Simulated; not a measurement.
# MgN2Be2Ca2Cl2F2, r2SCAN: a self-consistent calculation at fixed positions

Program: an electronic-structure code (development build), plane waves with its own PAW datasets. The cell is a stack of two films. It was generated, and needn't be a real material.

## Input

Lengths are in Å, energies in eV and positions fractional. Keys for the starting density, mixing and convergence are left out.

```yaml
crystal:
  lattice:
    - [3.421591, -0.05428, 0.076321]
    - [0.837331, -6.234685, -0.120792]
    - [0.170124, 0.167467, 7.655471]
  atoms:
    - { symbol: Mg, position: [0.170596, 0.174771, 0.18124] }
    - { symbol: "N", position: [0.361356, 0.823076, 0.088028] }
    - { symbol: "N", position: [0.588582, 0.338184, 0.045082] }
    - { symbol: Be, position: [0.505593, 0.545809, 0.174313] }
    - { symbol: Be, position: [0.857227, 0.813096, 0.194799] }
    - { symbol: Ca, position: [0.273967, 0.542632, 0.465519] }
    - { symbol: Ca, position: [0.750683, 0.152118, 0.77252] }
    - { symbol: Cl, position: [0.256213, 0.0011, 0.467983] }
    - { symbol: Cl, position: [0.759509, 0.715685, 0.781158] }
    - { symbol: F, position: [0.741406, 0.349585, 0.45956] }
    - { symbol: F, position: [0.237272, 0.349326, 0.781437] }
kpoints:
  mp_grid: { grid: [5, 3, 3], shift: [0.0, 0.0, 0.0] }
magnetization:
  spin_polarized: false
scf:
  occupations: { method: fermi_dirac }
  lower_state_search: "off"
hamiltonian:
  pseudopotentials: { kind: paw }
  xc: r2scan
basis:
  ecutwfc: 500
```

## Result

- Free energy: -10320.4263 eV per cell, -938.2206 eV per atom (its zero depends on the PAW datasets)
- Energy extrapolated to zero smearing: -10320.3962 eV per cell
- Valence electrons: 72
- k-points at the start of the run: 23
- Spin: not polarised

Electrons near each atom are the smooth valence density's integral over a sphere (radii in Å: Mg 1.40, N 1.02, Be 1.31, Ca 1.40, Cl 1.28, F 0.96). The spheres may overlap, only waves up to 11 Å⁻¹ are summed, and the values aren't ionic charges.

| Atom | Electrons |
|---|---|
| Mg 1 | 9.08 |
| N 2 | 4.65 |
| N 3 | 4.74 |
| Be 4 | 2.74 |
| Be 5 | 1.88 |
| Ca 6 | 8.93 |
| Ca 7 | 8.72 |
| Cl 8 | 6.30 |
| Cl 9 | 6.22 |
| F 10 | 6.82 |
| F 11 | 6.78 |

Long-wave Fourier components of the smooth valence density, as its integral over the cell times exp(-iG·r), in electrons:

| h k l | d, Å | Re | Im |
|---|---|---|---|
| 0 0 1 | 7.644 | -3.60 | 1.78 |
| 0 1 0 | 6.216 | -3.63 | -15.6 |
| 0 1 -1 | 4.933 | 5.02 | 1.68 |
| 0 1 1 | 4.720 | 6.12 | -3.02 |
| 0 0 2 | 3.822 | -1.75 | 0.47 |
| 1 0 0 | 3.381 | -3.16 | -6.81 |
| 0 1 -2 | 3.323 | -7.00 | 11.0 |
| 0 1 2 | 3.192 | -6.86 | -0.48 |
| 1 1 0 | 3.177 | 4.15 | -3.10 |
| 1 0 1 | 3.151 | -13.1 | 1.61 |
| 0 2 0 | 3.108 | -8.06 | 0.98 |
| 1 0 -1 | 3.036 | 8.41 | 0.91 |
| 1 1 1 | 2.959 | -17.0 | -4.61 |
| 0 2 -1 | 2.925 | -11.7 | 3.36 |

This state isn't known to be the ground state.
